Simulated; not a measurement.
# Ni5Er, a composed functional +U: a self-consistent calculation at fixed positions

Program: an electronic-structure code (development build), plane waves with its own PAW datasets. The cell matches entry 1524133 of the Crystallography Open Database, at 0.972 times its volume per atom.

## Input

Lengths are in Å, energies in eV and positions fractional. Keys for the starting density, mixing and convergence are left out.

```yaml
crystal:
  lattice:
    - [4.80755427, 0.0, 0.0]
    - [-2.40377714, 4.16346679, 0.0]
    - [0.0, 0.0, 3.92607028]
  atoms:
    - { symbol: Ni, position: [0.3333, 0.6667, 0.0] }
    - { symbol: Ni, position: [0.6666, 0.3333, 0.0] }
    - { symbol: Er, position: [0.0, 0.0, 0.0] }
    - { symbol: Ni, position: [0.5, 0.0, 0.5] }
    - { symbol: Ni, position: [0.5, 0.5, 0.5] }
    - { symbol: Ni, position: [0.0, 0.5, 0.5] }
kpoints:
  mp_grid: { grid: [4, 4, 5], shift: [0.0, 0.0, 0.0] }
magnetization:
  spin_polarized: false
scf:
  occupations: { method: fermi_dirac }
hamiltonian:
  pseudopotentials: { kind: paw }
  xc: { exchange: { rpbe: 0.4, slater: 0.6 }, correlation: lyp }
  hubbard:
    projectors: all-electron-ortho-atomic
    sites:
      - { species: Er, l: f, u_eff: 3.2 }
      - { species: Ni, l: d, u_eff: 2.1 }
basis:
  ecutwfc: 420
```

## Result

- Free energy: -40813.6175 eV per cell, -6802.2696 eV per atom (its zero depends on the PAW datasets)
- Energy extrapolated to zero smearing: -40813.4405 eV per cell
- Valence electrons: 112
- k-points at the start of the run: 42 (the crystal's symmetry wasn't imposed)
- Spin: not polarised

Electrons near each atom are the smooth valence density's integral over a sphere (radii in Å: Ni 1.38, Er 1.40). The spheres may overlap, only waves up to 11 Å⁻¹ are summed, and the values aren't ionic charges.

| Atom | Electrons |
|---|---|
| Ni 1 | 17.97 |
| Ni 2 | 17.97 |
| Er 3 | 20.19 |
| Ni 4 | 18.01 |
| Ni 5 | 18.00 |
| Ni 6 | 18.00 |

Eigenvalues of the Hubbard occupation matrices (for one spin):

- Ni 1 3d: 0.85 0.85 0.91 0.92 0.93
- Ni 2 3d: 0.85 0.85 0.91 0.92 0.93
- Er 3 4f: 0.01 0.89 0.97 0.98 0.99 0.99 0.99
- Ni 4 3d: 0.84 0.87 0.88 0.92 0.94
- Ni 5 3d: 0.84 0.86 0.88 0.92 0.94
- Ni 6 3d: 0.84 0.86 0.88 0.92 0.94

Long-wave Fourier components of the smooth valence density, as its integral over the cell times exp(-iG·r), in electrons:

| h k l | d, Å | Re | Im |
|---|---|---|---|
| 0 1 0 | 4.163 | -13.6 | 0.00 |
| 1 -1 0 | 4.163 | -13.6 | 0.00 |
| 1 0 0 | 4.163 | -13.6 | 0.00 |
| 0 0 1 | 3.926 | 1.75 | 0.00 |
| 0 1 1 | 2.856 | 14.1 | 0.00 |
| 0 1 -1 | 2.856 | 14.1 | 0.00 |
| 1 -1 1 | 2.856 | 14.1 | 0.00 |
| 1 -1 -1 | 2.856 | 14.1 | 0.00 |
| 1 0 1 | 2.856 | 14.1 | 0.00 |
| 1 0 -1 | 2.856 | 14.1 | 0.00 |
| 1 -2 0 | 2.404 | 24.3 | 0.01 |
| 1 1 0 | 2.404 | 24.3 | 0.01 |
| 2 -1 0 | 2.404 | 24.3 | 0.02 |
| 0 2 0 | 2.082 | 32.3 | 0.00 |

This state isn't known to be the ground state.
